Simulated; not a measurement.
# SrFe2As2, PBE: a self-consistent calculation at fixed positions

Program: an electronic-structure code (development build), plane waves with its own PAW datasets. The cell is strained, with displaced atoms. It was generated, and needn't be a real material.

## Input

Lengths are in Å, energies in eV and positions fractional. Keys for the starting density, mixing and convergence are left out.

```yaml
crystal:
  lattice:
    - [-2.718119, 2.746809, -0.077688]
    - [0.110312, 2.685199, 6.138124]
    - [2.70438, 2.732919, 0.028631]
  atoms:
    - { symbol: Sr, position: [0.012592, 0.015001, 0.020072] }
    - { symbol: Fe, position: [0.806482, 0.500836, 0.187897] }
    - { symbol: Fe, position: [0.308787, 0.479609, 0.825631] }
    - { symbol: As, position: [0.603413, 0.717938, 0.634751] }
    - { symbol: As, position: [0.457992, 0.269044, 0.35703] }
kpoints:
  mp_grid: { grid: [5, 3, 5], shift: [0.5, 0.5, 0.0] }
magnetization:
  spin_polarized: false
scf:
  occupations: { method: fermi_dirac }
  lower_state_search: "off"
hamiltonian:
  pseudopotentials: { kind: paw }
  xc: pbe
basis:
  ecutwfc: 420
```

## Result

- Free energy: -22218.5233 eV per cell, -4443.7047 eV per atom (its zero depends on the PAW datasets)
- Energy extrapolated to zero smearing: -22218.4390 eV per cell
- Valence electrons: 72
- k-points at the start of the run: 38
- Spin: not polarised

Electrons near each atom are the smooth valence density's integral over a sphere (radii in Å: Sr 1.40, Fe 1.40, As 1.40). The spheres may overlap, only waves up to 11 Å⁻¹ are summed, and the values aren't ionic charges.

| Atom | Electrons |
|---|---|
| Sr 1 | 8.10 |
| Fe 2 | 16.13 |
| Fe 3 | 16.35 |
| As 4 | 14.51 |
| As 5 | 14.63 |

Long-wave Fourier components of the smooth valence density, as its integral over the cell times exp(-iG·r), in electrons:

| h k l | d, Å | Re | Im |
|---|---|---|---|
| 0 1 0 | 6.158 | -25.6 | -2.73 |
| 1 0 0 | 3.728 | -14.5 | 3.56 |
| 0 1 1 | 3.685 | -18.4 | -2.44 |
| 0 0 1 | 3.654 | 1.80 | -1.56 |
| 1 1 0 | 3.644 | -2.32 | 0.48 |
| 0 2 0 | 3.079 | 8.05 | 0.33 |
| 1 -1 0 | 2.871 | 16.9 | -3.23 |
| 0 2 1 | 2.827 | 27.0 | 0.99 |
| 0 1 -1 | 2.785 | 10.0 | -0.71 |
| 1 2 0 | 2.759 | 25.3 | -3.82 |
| 1 1 1 | 2.740 | 2.23 | 3.41 |
| 1 0 -1 | 2.710 | 2.22 | 2.62 |
| 1 0 1 | 2.520 | 24.8 | -8.74 |
| 1 -1 -1 | 2.516 | 25.8 | -7.80 |

This state isn't known to be the ground state.
